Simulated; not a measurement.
# Si3TiNb4Ir4, a composed functional: a self-consistent calculation at fixed positions

Program: an electronic-structure code (development build), plane waves with its own PAW datasets. The cell is a crystal's, with a point defect. It was generated, and needn't be a real material.

## Input

Lengths are in Å, energies in eV and positions fractional. Keys for the starting density, mixing and convergence are left out.

```yaml
crystal:
  lattice:
    - [6.551718, 0.009474, 0.047817]
    - [0.005607, 3.824393, 0.022795]
    - [0.054262, 0.043711, 7.452173]
  atoms:
    - { symbol: Si, position: [0.71838, 0.256778, 0.371906] }
    - { symbol: Si, position: [0.769148, 0.759523, 0.871712] }
    - { symbol: Si, position: [0.22284, 0.250822, 0.129829] }
    - { symbol: Ti, position: [0.267545, 0.745541, 0.622016] }
    - { symbol: Nb, position: [0.980159, 0.242486, 0.675855] }
    - { symbol: Nb, position: [0.525198, 0.749558, 0.177235] }
    - { symbol: Nb, position: [0.465833, 0.263245, 0.827219] }
    - { symbol: Nb, position: [0.032198, 0.749546, 0.329042] }
    - { symbol: Ir, position: [0.360017, 0.258867, 0.425273] }
    - { symbol: Ir, position: [0.143417, 0.733707, 0.927348] }
    - { symbol: Ir, position: [0.854173, 0.250331, 0.067716] }
    - { symbol: Ir, position: [0.639492, 0.754757, 0.564742] }
kpoints:
  mp_grid: { grid: [3, 5, 3], shift: [0.5, 0.0, 0.5] }
magnetization:
  spin_polarized: false
scf:
  occupations: { method: cold, width: 0.2749 }
  lower_state_search: "off"
hamiltonian:
  pseudopotentials: { kind: paw }
  xc: { exchange: { b88: 0.23, rpbe: 0.77 }, correlation: lyp }
basis:
  ecutwfc: 420
```

## Result

- Free energy: -70428.9416 eV per cell, -5869.0785 eV per atom (its zero depends on the PAW datasets)
- Energy extrapolated to zero smearing: -70428.9549 eV per cell
- Valence electrons: 144
- k-points at the start of the run: 23
- Spin: not polarised

Electrons near each atom are the smooth valence density's integral over a sphere (radii in Å: Si 1.40, Ti 1.40, Nb 1.40, Ir 1.40). The spheres may overlap, only waves up to 11 Å⁻¹ are summed, and the values aren't ionic charges.

| Atom | Electrons |
|---|---|
| Si 1 | 4.13 |
| Si 2 | 3.97 |
| Si 3 | 4.07 |
| Ti 4 | 11.78 |
| Nb 5 | 11.33 |
| Nb 6 | 11.28 |
| Nb 7 | 11.31 |
| Nb 8 | 11.30 |
| Ir 9 | 16.38 |
| Ir 10 | 16.29 |
| Ir 11 | 16.24 |
| Ir 12 | 16.28 |

Long-wave Fourier components of the smooth valence density, as its integral over the cell times exp(-iG·r), in electrons:

| h k l | d, Å | Re | Im |
|---|---|---|---|
| 0 0 1 | 7.451 | -5.87 | 4.79 |
| 1 0 0 | 6.551 | -1.51 | -8.91 |
| 1 0 1 | 4.956 | 20.5 | 6.22 |
| 1 0 -1 | 4.885 | 9.20 | 4.65 |
| 0 1 0 | 3.824 | -2.16 | 6.80 |
| 0 0 2 | 3.726 | 11.2 | -4.78 |
| 0 1 1 | 3.419 | -1.52 | -6.03 |
| 0 1 -1 | 3.386 | -0.46 | -5.36 |
| 1 1 0 | 3.307 | 7.01 | 1.23 |
| 1 -1 0 | 3.299 | -6.02 | 2.81 |
| 2 0 0 | 3.276 | 6.89 | 0.63 |
| 1 0 2 | 3.259 | 18.0 | 1.73 |
| 1 0 -2 | 3.219 | -18.3 | 1.07 |
| 1 1 1 | 3.042 | 18.0 | 5.11 |

This state isn't known to be the ground state.
